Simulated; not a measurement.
# BeTl3, r2SCAN: a self-consistent calculation at fixed positions

Program: an electronic-structure code (development build), plane waves with its own PAW datasets. The cell is a known structure type with other elements put in, at an estimated volume. It was generated, and needn't be a real material.

## Input

Lengths are in Å, energies in eV and positions fractional. Keys for the starting density, mixing and convergence are left out.

```yaml
crystal:
  lattice:
    - [4.393065, 0.0, 0.0]
    - [0.0, 4.393065, 0.0]
    - [0.0, 0.0, 4.393065]
  atoms:
    - { symbol: Be, position: [0.0, 0.0, 0.0] }
    - { symbol: Tl, position: [0.0, 0.5, 0.5] }
    - { symbol: Tl, position: [0.5, 0.0, 0.5] }
    - { symbol: Tl, position: [0.5, 0.5, 0.0] }
kpoints:
  mp_grid: { grid: [4, 4, 4], shift: [0.0, 0.0, 0.0] }
magnetization:
  spin_polarized: false
scf:
  occupations: { method: tetrahedron }
  lower_state_search: "off"
hamiltonian:
  pseudopotentials: { kind: paw }
  xc: r2scan
basis:
  ecutwfc: 500
```

## Result

- Free energy: -34466.4202 eV per cell, -8616.6050 eV per atom (its zero depends on the PAW datasets)
- Valence electrons: 41
- k-points at the start of the run: 10
- Spin: not polarised

Electrons near each atom are the smooth valence density's integral over a sphere (radii in Å: Be 1.31, Tl 1.40). The spheres may overlap, only waves up to 11 Å⁻¹ are summed, and the values aren't ionic charges.

| Atom | Electrons |
|---|---|
| Be 1 | 1.28 |
| Tl 2 | 11.41 |
| Tl 3 | 11.41 |
| Tl 4 | 11.41 |

Long-wave Fourier components of the smooth valence density, as its integral over the cell times exp(-iG·r), in electrons:

| h k l | d, Å | Re | Im |
|---|---|---|---|
| 0 0 1 | 4.393 | -8.39 | 0.00 |
| 0 1 0 | 4.393 | -8.39 | 0.00 |
| 1 0 0 | 4.393 | -8.39 | 0.00 |
| 0 1 1 | 3.106 | -6.73 | 0.00 |
| 0 1 -1 | 3.106 | -6.73 | 0.00 |
| 1 0 1 | 3.106 | -6.73 | 0.00 |
| 1 0 -1 | 3.106 | -6.73 | 0.00 |
| 1 1 0 | 3.106 | -6.73 | 0.00 |
| 1 -1 0 | 3.106 | -6.73 | 0.00 |
| 1 1 1 | 2.536 | 17.1 | 0.00 |
| 1 1 -1 | 2.536 | 17.1 | 0.00 |
| 1 -1 1 | 2.536 | 17.1 | 0.00 |
| 1 -1 -1 | 2.536 | 17.1 | 0.00 |
| 0 0 2 | 2.196 | 13.5 | 0.00 |

This state isn't known to be the ground state.
